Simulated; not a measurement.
# Zn2As2Li2, PBE0: a self-consistent calculation at fixed positions

Program: an electronic-structure code (development build), plane waves with its own PAW datasets. The cell is a known structure type with other elements put in, at an estimated volume. It was generated, and needn't be a real material.

## Input

Lengths are in Å, energies in eV and positions fractional. Keys for the starting density, mixing and convergence are left out.

```yaml
crystal:
  lattice:
    - [4.291197, 0.0, 0.0]
    - [0.0, 4.291197, 0.0]
    - [0.0, 0.0, 6.21987]
  atoms:
    - { symbol: Zn, position: [0.0, 0.0, 0.0] }
    - { symbol: Zn, position: [0.5, 0.5, 0.0] }
    - { symbol: As, position: [0.0, 0.5, 0.758] }
    - { symbol: As, position: [0.5, 0.0, 0.242] }
    - { symbol: Li, position: [0.0, 0.0, 0.5] }
    - { symbol: Li, position: [0.5, 0.5, 0.5] }
kpoints:
  mp_grid: { grid: [3, 3, 2], shift: [0, 0, 0] }
magnetization:
  spin_polarized: false
scf:
  occupations: { method: fermi_dirac }
hamiltonian:
  pseudopotentials: { kind: paw }
  xc: pbe0
basis:
  ecutwfc: 420
```

## Result

The hybrid ran on the mesh above. Its free energy and density were then corrected to a 4×4×3 mesh, by adding the change that a PBE run showed between the two meshes.

- Free energy: -16765.2612 eV per cell, -2794.2102 eV per atom (its zero depends on the PAW datasets)
- Valence electrons: 60
- k-points at the start of the run: 6
- Spin: not polarised

Electrons near each atom are the smooth valence density's integral over a sphere (radii in Å: Zn 1.40, As 1.40, Li 1.40). The spheres may overlap, only waves up to 11 Å⁻¹ are summed, and the values aren't ionic charges.

| Atom | Electrons |
|---|---|
| Zn 1 | 11.11 |
| Zn 2 | 11.11 |
| As 3 | 14.20 |
| As 4 | 14.20 |
| Li 5 | 2.66 |
| Li 6 | 2.66 |

Long-wave Fourier components of the smooth valence density, as the integral over the cell of the density times exp(-iG·r), in electrons:

| h k l | d, Å | Re | Im |
|---|---|---|---|
| 0 0 1 | 6.220 | 17.9 | 0.00 |
| 0 1 1 | 3.532 | 0.00 | -22.3 |
| 0 1 -1 | 3.532 | 0.00 | 22.3 |
| 1 0 1 | 3.532 | 0.00 | 22.3 |
| 1 0 -1 | 3.532 | 0.00 | -22.3 |
| 0 0 2 | 3.110 | 0.31 | 0.00 |
| 1 1 0 | 3.034 | 0.25 | 0.00 |
| 1 -1 0 | 3.034 | 0.25 | 0.00 |
| 1 1 1 | 2.727 | 11.5 | 0.00 |
| 1 1 -1 | 2.727 | 11.5 | 0.00 |
| 1 -1 1 | 2.727 | 11.5 | 0.00 |
| 1 -1 -1 | 2.727 | 11.5 | 0.00 |
| 0 1 2 | 2.518 | 0.00 | -1.75 |
| 0 1 -2 | 2.518 | 0.00 | 1.75 |

This state isn't known to be the ground state.
